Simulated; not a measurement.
# BaTiO3, revPBE0: a self-consistent calculation at fixed positions

Program: an electronic-structure code (development build), plane waves with its own PAW datasets. The cell matches entry 2100862 of the Crystallography Open Database, at 0.993 times its volume per atom.

## Input

Lengths are in Å, energies in eV and positions fractional. Keys for the starting density, mixing and convergence are left out.

```yaml
crystal:
  lattice:
    - [3.99675817, 0.0, 0.0]
    - [0.0, 3.99675817, 0.0]
    - [0.0, 0.0, 3.99675817]
  atoms:
    - { symbol: Ba, position: [0.5, 0.5, 0.5] }
    - { symbol: Ti, position: [0.0, 0.0, 0.0], spin: 1.0 }
    - { symbol: O, position: [0.5, 0.0, 0.0] }
    - { symbol: O, position: [0.0, 0.5, 0.0] }
    - { symbol: O, position: [0.0, 0.0, 0.5] }
kpoints:
  mp_grid: { grid: [3, 3, 3], shift: [0, 0, 0] }
magnetization:
  spin_polarized: true
scf:
  occupations: { method: gaussian, width: 0.0196 }
hamiltonian:
  pseudopotentials: { kind: paw }
  xc: revpbe0
basis:
  ecutwfc: 420
```

## Result

The hybrid ran on the mesh above. Its free energy and density were then corrected to a 5×5×5 mesh, by adding the change that a revPBE run showed between the two meshes.

- Free energy: -10173.0930 eV per cell, -2034.6186 eV per atom (its zero depends on the PAW datasets)
- Valence electrons: 40
- k-points at the start of the run: 4
- Spin: collinear, with every site's spin moment under 0.01 μB

Electrons near each atom are the smooth valence density's integral over a sphere (radii in Å: Ba 1.40, Ti 1.40, O 0.95). The spheres may overlap, only waves up to 11 Å⁻¹ are summed, and the values aren't ionic charges.

| Atom | Electrons |
|---|---|
| Ba 1 | 7.43 |
| Ti 2 | 11.59 |
| O 3 | 5.76 |
| O 4 | 5.76 |
| O 5 | 5.76 |

Long-wave Fourier components of the smooth valence density, as its integral over the cell times exp(-iG·r), in electrons:

| h k l | d, Å | Re | Im |
|---|---|---|---|
| 0 0 1 | 3.997 | 8.47 | 0.00 |
| 0 1 0 | 3.997 | 8.47 | 0.00 |
| 1 0 0 | 3.997 | 8.47 | 0.00 |
| 0 1 1 | 2.826 | 5.40 | 0.00 |
| 0 1 -1 | 2.826 | 5.40 | 0.00 |
| 1 0 1 | 2.826 | 5.40 | 0.00 |
| 1 0 -1 | 2.826 | 5.40 | 0.00 |
| 1 1 0 | 2.826 | 5.40 | 0.00 |
| 1 -1 0 | 2.826 | 5.40 | 0.00 |
| 1 1 1 | 2.308 | -7.16 | 0.00 |
| 1 1 -1 | 2.308 | -7.16 | 0.00 |
| 1 -1 1 | 2.308 | -7.16 | 0.00 |
| 1 -1 -1 | 2.308 | -7.16 | 0.00 |
| 0 0 2 | 1.998 | 14.8 | 0.00 |

This state isn't known to be the ground state. A hybrid can settle in a wrong state on a partly filled d or f shell, so these values are doubtful.
